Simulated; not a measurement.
# S2ScRb, a composed functional: a self-consistent calculation at fixed positions

Program: an electronic-structure code (development build), plane waves with its own PAW datasets. The cell is a known structure type with other elements put in, then strained and with its atoms displaced. It was generated, and needn't be a real material.

## Input

Lengths are in Å, energies in eV and positions fractional. Keys for the starting density, mixing and convergence are left out.

```yaml
crystal:
  lattice:
    - [2.190533, 3.382858, 0.029129]
    - [-2.103932, 3.332859, 0.057812]
    - [-2.186809, 1.188803, 7.970436]
  atoms:
    - { symbol: S, position: [0.127584, 0.623635, 0.642406] }
    - { symbol: S, position: [0.789386, 0.571859, 0.307981] }
    - { symbol: Sc, position: [0.54927, 0.891729, 0.492] }
    - { symbol: Rb, position: [0.893218, 0.060412, 0.998289] }
kpoints:
  mp_grid: { grid: [5, 5, 3], shift: [0.5, 0.5, 0.0] }
magnetization:
  spin_polarized: false
scf:
  occupations: { method: fermi_dirac }
  lower_state_search: "off"
hamiltonian:
  pseudopotentials: { kind: paw }
  xc:
    exchange: { pbe: { weight: 1.0, kappa: 0.607, mu: 0.2726 } }
    correlation: lda
basis:
  ecutwfc: 420
```

## Result

- Free energy: -7359.9748 eV per cell, -1839.9937 eV per atom (its zero depends on the PAW datasets)
- Energy extrapolated to zero smearing: -7359.9748 eV per cell
- Valence electrons: 32
- k-points at the start of the run: 38
- Spin: not polarised

Electrons near each atom are the smooth valence density's integral over a sphere (radii in Å: S 1.32, Sc 1.40, Rb 1.40). The spheres may overlap, only waves up to 11 Å⁻¹ are summed, and the values aren't ionic charges.

| Atom | Electrons |
|---|---|
| S 1 | 5.47 |
| S 2 | 5.46 |
| Sc 3 | 9.77 |
| Rb 4 | 7.47 |

Long-wave Fourier components of the smooth valence density, as its integral over the cell times exp(-iG·r), in electrons:

| h k l | d, Å | Re | Im |
|---|---|---|---|
| 0 0 1 | 7.939 | -7.50 | -1.28 |
| 0 0 2 | 3.970 | 9.18 | -0.36 |
| 1 0 0 | 3.617 | 0.56 | 6.35 |
| 0 1 1 | 3.550 | 1.66 | -7.73 |
| 1 0 -1 | 3.495 | 3.65 | -0.27 |
| 0 1 0 | 3.402 | 4.56 | 6.47 |
| 1 1 0 | 3.312 | -3.85 | -0.39 |
| 1 1 1 | 3.252 | 6.56 | 4.94 |
| 1 0 1 | 3.119 | 12.5 | 2.38 |
| 0 1 2 | 3.100 | 12.2 | 1.92 |
| 1 0 -2 | 2.899 | 0.21 | 4.79 |
| 1 1 -1 | 2.893 | 14.1 | 0.56 |
| 0 1 -1 | 2.826 | 0.83 | -7.32 |
| 1 1 2 | 2.777 | 2.92 | -1.75 |

This state isn't known to be the ground state.
